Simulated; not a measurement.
# Sb2Ti6, PBEsol with spin-orbit coupling: a self-consistent calculation at fixed positions

Program: an electronic-structure code (development build), plane waves with its own PAW datasets. The cell is a known structure type with other elements put in, at an estimated volume. It was generated, and needn't be a real material.

## Input

Lengths are in Å, energies in eV and positions fractional. Keys for the starting density, mixing and convergence are left out.

```yaml
crystal:
  lattice:
    - [3.290279, 0.0, 0.0]
    - [1.64514, -5.301449, 0.0]
    - [0.0, 0.0, -8.263269]
  atoms:
    - { symbol: Sb, position: [0.744, 0.512, 0.75] }
    - { symbol: Sb, position: [0.256, 0.488, 0.25] }
    - { symbol: Ti, position: [0.4262, 0.1476, 0.75], spin: 1, spin_axis: [0.0, 0.0, -1.0] }
    - { symbol: Ti, position: [0.5738, 0.8524, 0.25], spin: 1, spin_axis: [0.0, 0.0, -1.0] }
    - { symbol: Ti, position: [0.1345, 0.731, 0.938], spin: 1, spin_axis: [0.0, 0.0, -1.0] }
    - { symbol: Ti, position: [0.8655, 0.269, 0.438], spin: 1, spin_axis: [0.0, 0.0, -1.0] }
    - { symbol: Ti, position: [0.8655, 0.269, 0.062], spin: 1, spin_axis: [0.0, 0.0, -1.0] }
    - { symbol: Ti, position: [0.1345, 0.731, 0.562], spin: 1, spin_axis: [0.0, 0.0, -1.0] }
kpoints:
  mp_grid: { grid: [6, 4, 2], shift: [0.5, 0.0, 0.5] }
magnetization:
  noncollinear: true
  spin_orbit: true
scf:
  occupations: { method: fermi_dirac }
hamiltonian:
  pseudopotentials: { kind: paw_fr }
  xc: pbesol
basis:
  ecutwfc: 420
```

## Result

- Free energy: -27664.6843 eV per cell, -3458.0855 eV per atom (its zero depends on the PAW datasets)
- Energy extrapolated to zero smearing: -27664.5423 eV per cell
- Valence electrons: 102
- k-points at the start of the run: 12
- Spin: spinor wavefunctions, with every site's spin moment under 0.01 μB

Electrons near each atom are the smooth valence density's integral over a sphere (radii in Å: Sb 1.40, Ti 1.40). The spheres may overlap, only waves up to 11 Å⁻¹ are summed, and the values aren't ionic charges.

| Atom | Electrons |
|---|---|
| Sb 1 | 13.82 |
| Sb 2 | 13.82 |
| Ti 3 | 10.91 |
| Ti 4 | 10.91 |
| Ti 5 | 10.99 |
| Ti 6 | 10.99 |
| Ti 7 | 10.99 |
| Ti 8 | 10.99 |

Long-wave Fourier components of the smooth valence density, as its integral over the cell times exp(-iG·r), in electrons:

| h k l | d, Å | Re | Im |
|---|---|---|---|
| 0 1 0 | 5.301 | -17.4 | 0.00 |
| 0 1 1 | 4.462 | -0.84 | 0.00 |
| 0 1 -1 | 4.462 | 0.84 | 0.00 |
| 0 0 2 | 4.132 | -14.5 | 0.00 |
| 0 1 2 | 3.259 | 7.00 | 0.00 |
| 0 1 -2 | 3.259 | 7.00 | 0.00 |
| 1 0 0 | 3.143 | 5.97 | 0.00 |
| 1 1 0 | 3.143 | 5.97 | 0.00 |
| 1 0 1 | 2.937 | -2.87 | 0.00 |
| 1 0 -1 | 2.937 | 2.87 | 0.00 |
| 1 1 1 | 2.937 | 2.87 | 0.00 |
| 1 1 -1 | 2.937 | -2.87 | 0.00 |
| 0 2 0 | 2.651 | -13.3 | 0.00 |
| 0 2 1 | 2.524 | 16.7 | 0.00 |

This state isn't known to be the ground state.
